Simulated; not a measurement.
# V2Gd2, ωPBEh: a self-consistent calculation at fixed positions

Program: an electronic-structure code (development build), plane waves with its own PAW datasets. The cell is a known structure type with other elements put in, at an estimated volume. It was generated, and needn't be a real material.

## Input

Lengths are in Å, energies in eV and positions fractional. Keys for the starting density, mixing and convergence are left out.

```yaml
crystal:
  lattice:
    - [4.18250115, 0.0, 0.0]
    - [2.09125057, -5.34436016, 0.0]
    - [0.0, 0.0, -3.95586756]
  atoms:
    - { symbol: V, position: [0.426, 0.148, 0.75], spin: 1.4 }
    - { symbol: V, position: [0.574, 0.852, 0.25], spin: 1.4 }
    - { symbol: Gd, position: [0.14, 0.72, 0.75], spin: 4.9 }
    - { symbol: Gd, position: [0.86, 0.28, 0.25], spin: 4.9 }
  symmetry: { detect: false, time_reversal: true }
kpoints:
  mp_grid: { grid: [3, 2, 3], shift: [0, 0, 0] }
magnetization:
  spin_polarized: true
scf:
  occupations: { method: fermi_dirac }
hamiltonian:
  pseudopotentials: { kind: paw }
  xc: wpbeh
basis:
  ecutwfc: 420
```

## Result

The hybrid ran on the mesh above. Its free energy and density were then corrected to a 5×4×5 mesh, by adding the change that a PBE run showed between the two meshes.

- Free energy: -24478.3679 eV per cell, -6119.5920 eV per atom (its zero depends on the PAW datasets)
- Valence electrons: 62
- k-points at the start of the run: 10
- Spin: collinear
- Total spin moment of the cell: about 14.8 μB

Electrons near each atom are the smooth valence density's integral over a sphere (radii in Å: V 1.40, Gd 1.40). The spheres may overlap, only waves up to 11 Å⁻¹ are summed, and the values aren't ionic charges. The spin moments are the program's own, from other spheres that don't overlap.

| Atom | Electrons | Spin moment, μB |
|---|---|---|
| V 1 | 12.28 | -2.33 |
| V 2 | 12.24 | 2.31 |
| Gd 3 | 15.81 | 7.25 |
| Gd 4 | 15.80 | 7.11 |

Long-wave Fourier components of the smooth valence density, as its integral over the cell times exp(-iG·r), in electrons:

| h k l | d, Å | Re | Im |
|---|---|---|---|
| 0 1 0 | 5.344 | 7.92 | -0.04 |
| 1 0 0 | 3.895 | -1.52 | 0.00 |
| 1 1 0 | 3.895 | -1.50 | 0.01 |
| 0 1 1 | 3.180 | -7.50 | -0.01 |
| 0 1 -1 | 3.180 | 7.50 | 0.01 |
| 1 0 1 | 2.775 | 21.8 | -0.01 |
| 1 0 -1 | 2.775 | -21.8 | 0.01 |
| 1 1 1 | 2.775 | -21.8 | 0.01 |
| 1 1 -1 | 2.775 | 21.8 | -0.01 |
| 1 -1 0 | 2.712 | -19.3 | -0.04 |
| 1 2 0 | 2.712 | -19.3 | 0.03 |
| 0 2 0 | 2.672 | -21.5 | -0.05 |
| 1 -1 1 | 2.237 | 20.0 | 0.00 |
| 1 -1 -1 | 2.237 | -20.0 | 0.00 |

This state isn't known to be the ground state.
